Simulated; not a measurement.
# Si6Er2, PBE +U: a self-consistent calculation at fixed positions

Program: an electronic-structure code (development build), plane waves with its own PAW datasets. The cell is a known structure type with other elements put in, at an estimated volume. It was generated, and needn't be a real material.

## Input

Lengths are in Å, energies in eV and positions fractional. Keys for the starting density, mixing and convergence are left out.

```yaml
crystal:
  lattice:
    - [4.61728934, 0.0, 0.0]
    - [-2.30864467, 3.99869343, 0.0]
    - [0.0, 0.0, 7.02727827]
  atoms:
    - { symbol: Si, position: [0.818, 0.182, 0.083] }
    - { symbol: Si, position: [0.636, 0.818, 0.583] }
    - { symbol: Si, position: [0.818, 0.636, 0.083] }
    - { symbol: Si, position: [0.182, 0.818, 0.583] }
    - { symbol: Si, position: [0.364, 0.182, 0.083] }
    - { symbol: Si, position: [0.182, 0.364, 0.583] }
    - { symbol: Er, position: [0.3333, 0.6667, 0.25] }
    - { symbol: Er, position: [0.6666, 0.3333, 0.75] }
kpoints:
  mp_grid: { grid: [5, 5, 3], shift: [0.0, 0.0, 0.0] }
magnetization:
  spin_polarized: true
scf:
  occupations: { method: fermi_dirac }
hamiltonian:
  pseudopotentials: { kind: paw }
  xc: pbe
  hubbard: { projectors: atomic, sites: [{ species: Er, l: f, u_eff: 2.25 }] }
basis:
  ecutwfc: 420
```

## Result

- Free energy: -27981.2399 eV per cell, -3497.6550 eV per atom (its zero depends on the PAW datasets)
- Energy extrapolated to zero smearing: -27981.1353 eV per cell
- Valence electrons: 68
- k-points at the start of the run: 24
- Spin: collinear
- Total spin moment of the cell: about 5.8 μB

Electrons near each atom are the smooth valence density's integral over a sphere (radii in Å: Si 1.40, Er 1.40). The spheres may overlap, only waves up to 11 Å⁻¹ are summed, and the values aren't ionic charges. The spin moments are the program's own, from other spheres that don't overlap.

| Atom | Electrons | Spin moment, μB |
|---|---|---|
| Si 1 | 4.22 | 0.00 |
| Si 2 | 4.22 | 0.00 |
| Si 3 | 4.22 | 0.00 |
| Si 4 | 4.22 | 0.00 |
| Si 5 | 4.22 | 0.00 |
| Si 6 | 4.22 | 0.00 |
| Er 7 | 20.62 | 2.83 |
| Er 8 | 20.62 | 2.83 |

Long-wave Fourier components of the smooth valence density, as its integral over the cell times exp(-iG·r), in electrons:

| h k l | d, Å | Re | Im |
|---|---|---|---|
| 0 1 0 | 3.999 | -16.4 | 0.00 |
| 1 0 0 | 3.999 | -16.4 | -0.01 |
| 1 -1 0 | 3.999 | -16.4 | -0.01 |
| 0 0 2 | 3.514 | -27.1 | -8.57 |
| 0 1 1 | 3.475 | 25.7 | -2.97 |
| 0 1 -1 | 3.475 | -25.7 | -2.97 |
| 1 0 1 | 3.475 | -25.7 | 2.96 |
| 1 0 -1 | 3.475 | 25.7 | 2.98 |
| 1 -1 1 | 3.475 | 25.7 | -2.96 |
| 1 -1 -1 | 3.475 | -25.7 | -2.98 |
| 0 1 2 | 2.639 | 13.2 | -0.08 |
| 0 1 -2 | 2.639 | 13.2 | 0.08 |
| 1 0 2 | 2.639 | 13.2 | -0.08 |
| 1 0 -2 | 2.639 | 13.2 | 0.09 |

This state isn't known to be the ground state. An open f shell has many self-consistent states, and a run often ends in a higher one.
